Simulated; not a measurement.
# Ir4Bi7Tl, a composed functional: a self-consistent calculation at fixed positions

Program: an electronic-structure code (development build), plane waves with its own PAW datasets. The cell is a crystal's, with a point defect. It was generated, and needn't be a real material.

## Input

Lengths are in Å, energies in eV and positions fractional. Keys for the starting density, mixing and convergence are left out.

```yaml
crystal:
  lattice:
    - [6.615421, -0.046378, 0.003406]
    - [-0.046378, 6.494702, -0.046589]
    - [0.003406, -0.046589, 6.499245]
  atoms:
    - { symbol: Ir, position: [0.989248, 0.020426, 0.011083] }
    - { symbol: Ir, position: [0.511938, 0.002614, 0.525482] }
    - { symbol: Ir, position: [0.507997, 0.485612, 0.006797] }
    - { symbol: Ir, position: [0.000928, 0.463399, 0.524966] }
    - { symbol: Bi, position: [0.379256, 0.364306, 0.382522] }
    - { symbol: Bi, position: [0.098148, 0.618636, 0.875077] }
    - { symbol: Bi, position: [0.853193, 0.141479, 0.614189] }
    - { symbol: Bi, position: [0.629719, 0.862918, 0.105461] }
    - { symbol: Tl, position: [0.614804, 0.609293, 0.615298] }
    - { symbol: Bi, position: [0.866965, 0.369845, 0.110159] }
    - { symbol: Bi, position: [0.13201, 0.857821, 0.37073] }
    - { symbol: Bi, position: [0.38294, 0.120546, 0.86874] }
kpoints:
  mp_grid: { grid: [3, 3, 3], shift: [0.5, 0.5, 0.5] }
magnetization:
  spin_polarized: false
scf:
  occupations: { method: fermi_dirac }
  lower_state_search: "off"
hamiltonian:
  pseudopotentials: { kind: paw }
  xc: { exchange: pbe, correlation: vwn5 }
basis:
  ecutwfc: 420
```

## Result

- Free energy: -147108.1241 eV per cell, -12259.0103 eV per atom (its zero depends on the PAW datasets)
- Energy extrapolated to zero smearing: -147108.0109 eV per cell
- Valence electrons: 186
- k-points at the start of the run: 14
- Spin: not polarised

Electrons near each atom are the smooth valence density's integral over a sphere (radii in Å: Ir 1.40, Bi 1.40, Tl 1.40). The spheres may overlap, only waves up to 11 Å⁻¹ are summed, and the values aren't ionic charges.

| Atom | Electrons |
|---|---|
| Ir 1 | 16.20 |
| Ir 2 | 16.30 |
| Ir 3 | 16.21 |
| Ir 4 | 16.33 |
| Bi 5 | 13.03 |
| Bi 6 | 13.08 |
| Bi 7 | 13.25 |
| Bi 8 | 13.05 |
| Tl 9 | 11.52 |
| Bi 10 | 13.19 |
| Bi 11 | 12.94 |
| Bi 12 | 13.13 |

Long-wave Fourier components of the smooth valence density, as its integral over the cell times exp(-iG·r), in electrons:

| h k l | d, Å | Re | Im |
|---|---|---|---|
| 1 0 0 | 6.615 | -0.49 | 4.98 |
| 0 0 1 | 6.499 | 1.78 | 3.38 |
| 0 1 0 | 6.494 | -1.11 | -9.25 |
| 1 -1 0 | 4.667 | -5.42 | 1.48 |
| 1 0 1 | 4.638 | 0.71 | 3.05 |
| 1 0 -1 | 4.634 | 2.58 | 4.14 |
| 0 1 -1 | 4.627 | -2.81 | 3.20 |
| 1 1 0 | 4.602 | 0.08 | 0.07 |
| 0 1 1 | 4.561 | 2.96 | 2.76 |
| 1 -1 1 | 3.811 | 22.4 | -10.7 |
| 1 1 -1 | 3.772 | 18.7 | 6.54 |
| 1 -1 -1 | 3.771 | 22.8 | 5.83 |
| 1 1 1 | 3.739 | 16.9 | -8.85 |
| 2 0 0 | 3.308 | 44.4 | -0.14 |

This state isn't known to be the ground state.
